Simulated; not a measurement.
# V2Cl4, a composed functional: a self-consistent calculation at fixed positions

Program: an electronic-structure code (development build), plane waves with its own PAW datasets. The cell is a known structure type with other elements put in, at an estimated volume. It was generated, and needn't be a real material.

## Input

Lengths are in Å, energies in eV and positions fractional. Keys for the starting density, mixing and convergence are left out.

```yaml
crystal:
  lattice:
    - [6.046799, 0.0, 0.0]
    - [0.0, 6.046799, 0.0]
    - [0.0, 0.0, 4.107501]
  atoms:
    - { symbol: V, position: [0.0, 0.0, 0.0], spin: 2.0 }
    - { symbol: V, position: [0.5, 0.5, 0.5], spin: 2.0 }
    - { symbol: Cl, position: [0.3053, 0.3053, 0.0] }
    - { symbol: Cl, position: [0.1947, 0.8053, 0.5] }
    - { symbol: Cl, position: [0.6947, 0.6947, 0.0] }
    - { symbol: Cl, position: [0.8053, 0.1947, 0.5] }
kpoints:
  mp_grid: { grid: [2, 2, 3], shift: [0, 0, 0] }
magnetization:
  spin_polarized: true
scf:
  occupations: { method: fermi_dirac }
hamiltonian:
  pseudopotentials: { kind: paw }
  xc: { preset: r2scan0, exx: 0.349 }
basis:
  ecutwfc: 500
```

## Result

The hybrid ran on the mesh above. Its free energy and density were then corrected to a 3×3×5 mesh, by adding the change that an r2SCAN run showed between the two meshes.

- Free energy: -10174.9357 eV per cell, -1695.8226 eV per atom (its zero depends on the PAW datasets)
- Valence electrons: 54
- k-points at the start of the run: 6
- Spin: collinear
- Total spin moment of the cell: about 6.0 μB

Electrons near each atom are the smooth valence density's integral over a sphere (radii in Å: V 1.40, Cl 1.28). The spheres may overlap, only waves up to 11 Å⁻¹ are summed, and the values aren't ionic charges. The spin moments are the program's own, from other spheres that don't overlap.

| Atom | Electrons | Spin moment, μB |
|---|---|---|
| V 1 | 11.56 | 2.65 |
| V 2 | 11.56 | 2.65 |
| Cl 3 | 6.26 | -0.01 |
| Cl 4 | 6.26 | -0.01 |
| Cl 5 | 6.26 | -0.01 |
| Cl 6 | 6.26 | -0.01 |

Long-wave Fourier components of the smooth valence density, as the integral over the cell of the density times exp(-iG·r), in electrons:

| h k l | d, Å | Re | Im |
|---|---|---|---|
| 1 1 0 | 4.276 | 22.2 | 0.00 |
| 1 -1 0 | 4.276 | 22.2 | 0.00 |
| 0 1 1 | 3.398 | 12.2 | 0.00 |
| 0 1 -1 | 3.398 | 12.2 | 0.00 |
| 1 0 1 | 3.398 | 12.2 | 0.00 |
| 1 0 -1 | 3.398 | 12.2 | 0.00 |
| 0 2 0 | 3.023 | 5.87 | 0.00 |
| 2 0 0 | 3.023 | 5.87 | 0.00 |
| 1 1 1 | 2.962 | -12.2 | 0.00 |
| 1 1 -1 | 2.962 | -12.2 | 0.00 |
| 1 -1 1 | 2.962 | 12.2 | 0.00 |
| 1 -1 -1 | 2.962 | 12.2 | 0.00 |
| 1 2 0 | 2.704 | 7.17 | 0.00 |
| 1 -2 0 | 2.704 | -7.17 | 0.00 |

This state isn't known to be the ground state. The atoms' spin moments are those before the correction to the finer mesh.
